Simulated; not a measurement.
# Cu2O4Cr2, PBE +U: a self-consistent calculation at fixed positions

Program: an electronic-structure code (development build), plane waves with its own PAW datasets. The cell matches entry 8104065 of the Crystallography Open Database, at 0.975 times its volume per atom.

## Input

Lengths are in Å, energies in eV and positions fractional. Keys for the starting density, mixing and convergence are left out.

```yaml
crystal:
  lattice:
    - [2.94923071, 0.0, 0.0]
    - [-1.47461535, 2.55410916, 0.0]
    - [0.0, 0.0, 11.30505383]
  atoms:
    - { symbol: Cu, position: [0.3333, 0.6667, 0.25], spin: 1.0 }
    - { symbol: Cu, position: [0.6666, 0.3333, 0.75], spin: -1.0 }
    - { symbol: O, position: [0.3333, 0.6667, 0.0881] }
    - { symbol: O, position: [0.6666, 0.3333, 0.5881] }
    - { symbol: O, position: [0.3333, 0.6667, 0.4119] }
    - { symbol: O, position: [0.6667, 0.3334, 0.9119] }
    - { symbol: Cr, position: [0.0, 0.0, 0.0], spin: 3.0 }
    - { symbol: Cr, position: [0.0, 0.0, 0.5], spin: -3.0 }
kpoints:
  mp_grid: { grid: [7, 7, 2], shift: [0.0, 0.0, 0.5] }
magnetization:
  spin_polarized: true
scf:
  occupations: { method: gaussian, width: 0.0479 }
hamiltonian:
  pseudopotentials: { kind: paw }
  xc: pbe
  hubbard:
    projectors: all-electron-ortho-atomic
    sites:
      - { species: Cr, l: d, u_eff: 1.18 }
      - { species: Cu, l: d, u_eff: 3.11 }
      - { species: O, l: p, u_eff: 3.01 }
basis:
  ecutwfc: 420
```

## Result

- Free energy: -22270.0019 eV per cell, -2783.7502 eV per atom (its zero depends on the PAW datasets)
- Energy extrapolated to zero smearing: -22270.0019 eV per cell
- Valence electrons: 90
- k-points at the start of the run: 49
- Spin: collinear
- Total spin moment of the cell: about 0.0 μB

Electrons near each atom are the smooth valence density's integral over a sphere (radii in Å: Cu 1.40, O 0.95, Cr 1.40). The spheres may overlap, only waves up to 11 Å⁻¹ are summed, and the values aren't ionic charges. The spin moments are the program's own, from other spheres that don't overlap.

| Atom | Electrons | Spin moment, μB |
|---|---|---|
| Cu 1 | 19.04 | 0.00 |
| Cu 2 | 19.04 | 0.00 |
| O 3 | 5.84 | -0.01 |
| O 4 | 5.84 | 0.01 |
| O 5 | 5.84 | 0.01 |
| O 6 | 5.84 | -0.01 |
| Cr 7 | 14.22 | 2.43 |
| Cr 8 | 14.22 | -2.43 |

Long-wave Fourier components of the smooth valence density, as its integral over the cell times exp(-iG·r), in electrons:

| h k l | d, Å | Re | Im |
|---|---|---|---|
| 0 0 2 | 5.652 | -0.58 | 0.00 |
| 0 0 4 | 2.826 | 35.8 | 0.00 |
| 0 1 0 | 2.554 | -4.82 | 0.00 |
| 1 0 0 | 2.554 | -4.83 | -0.01 |
| 1 -1 0 | 2.554 | -4.83 | -0.01 |
| 0 1 1 | 2.491 | 30.0 | 0.00 |
| 0 1 -1 | 2.491 | -30.0 | 0.00 |
| 1 0 1 | 2.491 | -30.0 | -0.01 |
| 1 0 -1 | 2.491 | 30.0 | 0.01 |
| 1 -1 1 | 2.491 | 30.0 | 0.01 |
| 1 -1 -1 | 2.491 | -30.0 | -0.01 |
| 0 1 2 | 2.328 | 24.8 | 0.00 |
| 0 1 -2 | 2.328 | 24.8 | 0.00 |
| 1 0 2 | 2.328 | 24.8 | 0.01 |

This state isn't known to be the ground state.
